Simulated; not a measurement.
# O6Cl3Bi2DyFe2, r2SCAN: a self-consistent calculation at fixed positions

Program: an electronic-structure code (development build), plane waves with its own PAW datasets. The cell is a stack of two films. It was generated, and needn't be a real material.

## Input

Lengths are in Å, energies in eV and positions fractional. Keys for the starting density, mixing and convergence are left out.

```yaml
crystal:
  lattice:
    - [3.585175, 0.18516, -0.140063]
    - [-0.196804, -3.730516, -0.119924]
    - [-0.692265, 0.557661, 17.314691]
  atoms:
    - { symbol: O, position: [0.084444, 0.754787, 0.03426] }
    - { symbol: O, position: [0.600002, 0.320132, 0.037576] }
    - { symbol: O, position: [0.134125, 0.806994, 0.213719] }
    - { symbol: O, position: [0.656917, 0.299755, 0.201216] }
    - { symbol: Cl, position: [0.066337, 0.29226, 0.379973] }
    - { symbol: Bi, position: [0.545665, 0.774246, 0.513265] }
    - { symbol: Bi, position: [0.534755, 0.759415, 0.270139] }
    - { symbol: Dy, position: [0.038545, 0.24579, 0.12173] }
    - { symbol: Fe, position: [0.624398, 0.497329, 0.810703] }
    - { symbol: Fe, position: [0.184519, 0.953831, 0.736577] }
    - { symbol: O, position: [0.121758, 0.449705, 0.751101] }
    - { symbol: O, position: [0.635415, 0.962272, 0.803125] }
    - { symbol: Cl, position: [0.137929, 0.518561, 0.905325] }
    - { symbol: Cl, position: [0.607423, 0.954295, 0.646619] }
kpoints:
  mp_grid: { grid: [5, 5, 1], shift: [0.5, 0.0, 0.0] }
magnetization:
  spin_polarized: false
scf:
  occupations: { method: fermi_dirac }
  lower_state_search: standard
hamiltonian:
  pseudopotentials: { kind: paw }
  xc: r2scan
basis:
  ecutwfc: 500
```

## Result

- Free energy: -51063.5469 eV per cell, -3647.3962 eV per atom (its zero depends on the PAW datasets)
- Energy extrapolated to zero smearing: -51063.3860 eV per cell
- Valence electrons: 139
- k-points at the start of the run: 13
- Spin: not polarised

Electrons near each atom are the smooth valence density's integral over a sphere (radii in Å: O 0.95, Cl 1.28, Bi 1.40, Dy 1.40, Fe 1.40). The spheres may overlap, only waves up to 11 Å⁻¹ are summed, and the values aren't ionic charges.

| Atom | Electrons |
|---|---|
| O 1 | 5.35 |
| O 2 | 5.40 |
| O 3 | 6.04 |
| O 4 | 5.81 |
| Cl 5 | 6.22 |
| Bi 6 | 12.72 |
| Bi 7 | 13.53 |
| Dy 8 | 18.03 |
| Fe 9 | 16.35 |
| Fe 10 | 16.28 |
| O 11 | 5.72 |
| O 12 | 5.74 |
| Cl 13 | 6.10 |
| Cl 14 | 6.40 |

Long-wave Fourier components of the smooth valence density, as its integral over the cell times exp(-iG·r), in electrons:

| h k l | d, Å | Re | Im |
|---|---|---|---|
| 0 0 1 | 17.243 | 15.6 | 5.52 |
| 0 0 2 | 8.621 | -33.6 | -10.4 |
| 0 0 3 | 5.748 | -24.1 | -22.7 |
| 0 0 4 | 4.311 | 22.0 | -16.2 |
| 0 1 0 | 3.709 | -1.05 | 5.23 |
| 0 1 -1 | 3.679 | -4.04 | -19.3 |
| 0 1 1 | 3.574 | -20.6 | -16.2 |
| 1 0 0 | 3.561 | -3.35 | -2.58 |
| 1 0 -1 | 3.547 | 14.7 | 6.35 |
| 0 1 -2 | 3.498 | 4.93 | 12.3 |
| 0 0 5 | 3.449 | 0.20 | 4.80 |
| 1 0 1 | 3.431 | 17.7 | -10.2 |
| 1 0 -2 | 3.394 | 7.96 | 17.2 |
| 0 1 2 | 3.323 | -15.6 | -18.4 |

This state isn't known to be the ground state.
